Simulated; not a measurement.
# DyN, a composed functional: a self-consistent calculation at fixed positions

Program: an electronic-structure code (development build), plane waves with its own PAW datasets. The cell is a known structure type with other elements put in, at an estimated volume. It was generated, and needn't be a real material.

## Input

Lengths are in Å, energies in eV and positions fractional. Keys for the starting density, mixing and convergence are left out.

```yaml
crystal:
  lattice:
    - [0.0, 2.489267, 2.489267]
    - [2.489267, 0.0, 2.489267]
    - [2.489267, 2.489267, 0.0]
  atoms:
    - { symbol: Dy, position: [0.5, 0.5, 0.5], spin: 5.0 }
    - { symbol: "N", position: [0.0, 0.0, 0.0], spin: 0.0 }
kpoints:
  mp_grid: { grid: [6, 6, 6], shift: [0, 0, 0] }
magnetization:
  spin_polarized: true
scf:
  occupations: { method: gaussian, width: 0.1919 }
hamiltonian:
  pseudopotentials: { kind: paw }
  xc: { preset: r2scan0, exx: 0.384 }
basis:
  ecutwfc: 500
```

## Result

- Free energy: -11001.5085 eV per cell, -5500.7542 eV per atom (its zero depends on the PAW datasets)
- Energy extrapolated to zero smearing: -11001.5085 eV per cell
- Valence electrons: 25
- k-points at the start of the run: 16
- Spin: collinear
- Total spin moment of the cell: about 5.0 μB

Electrons near each atom are the smooth valence density's integral over a sphere (radii in Å: Dy 1.40, N 1.02). The spheres may overlap, only waves up to 11 Å⁻¹ are summed, and the values aren't ionic charges. The spin moments are the program's own, from other spheres that don't overlap.

| Atom | Electrons | Spin moment, μB |
|---|---|---|
| Dy 1 | 17.73 | 5.01 |
| N 2 | 4.87 | -0.08 |

Long-wave Fourier components of the smooth valence density, as its integral over the cell times exp(-iG·r), in electrons:

| h k l | d, Å | Re | Im |
|---|---|---|---|
| 0 0 1 | 2.874 | -8.71 | 0.00 |
| 0 1 0 | 2.874 | -8.68 | 0.00 |
| 1 0 0 | 2.874 | -8.68 | 0.00 |
| 1 1 1 | 2.874 | -8.68 | 0.00 |
| 0 1 1 | 2.489 | 13.7 | 0.00 |
| 1 0 1 | 2.489 | 13.7 | 0.00 |
| 1 1 0 | 2.489 | 13.7 | 0.00 |
| 0 1 -1 | 1.760 | 8.66 | 0.00 |
| 1 0 -1 | 1.760 | 8.66 | 0.00 |
| 1 1 2 | 1.760 | 8.66 | 0.00 |
| 1 2 1 | 1.760 | 8.64 | 0.00 |
| 1 -1 0 | 1.760 | 8.64 | 0.00 |
| 2 1 1 | 1.760 | 8.64 | 0.00 |
| 0 1 2 | 1.501 | -4.54 | 0.00 |

A later search on this cell and these settings reached a lower state, so the state above isn't the ground state. A hybrid can settle in a wrong state on a partly filled d or f shell, so these values are doubtful.
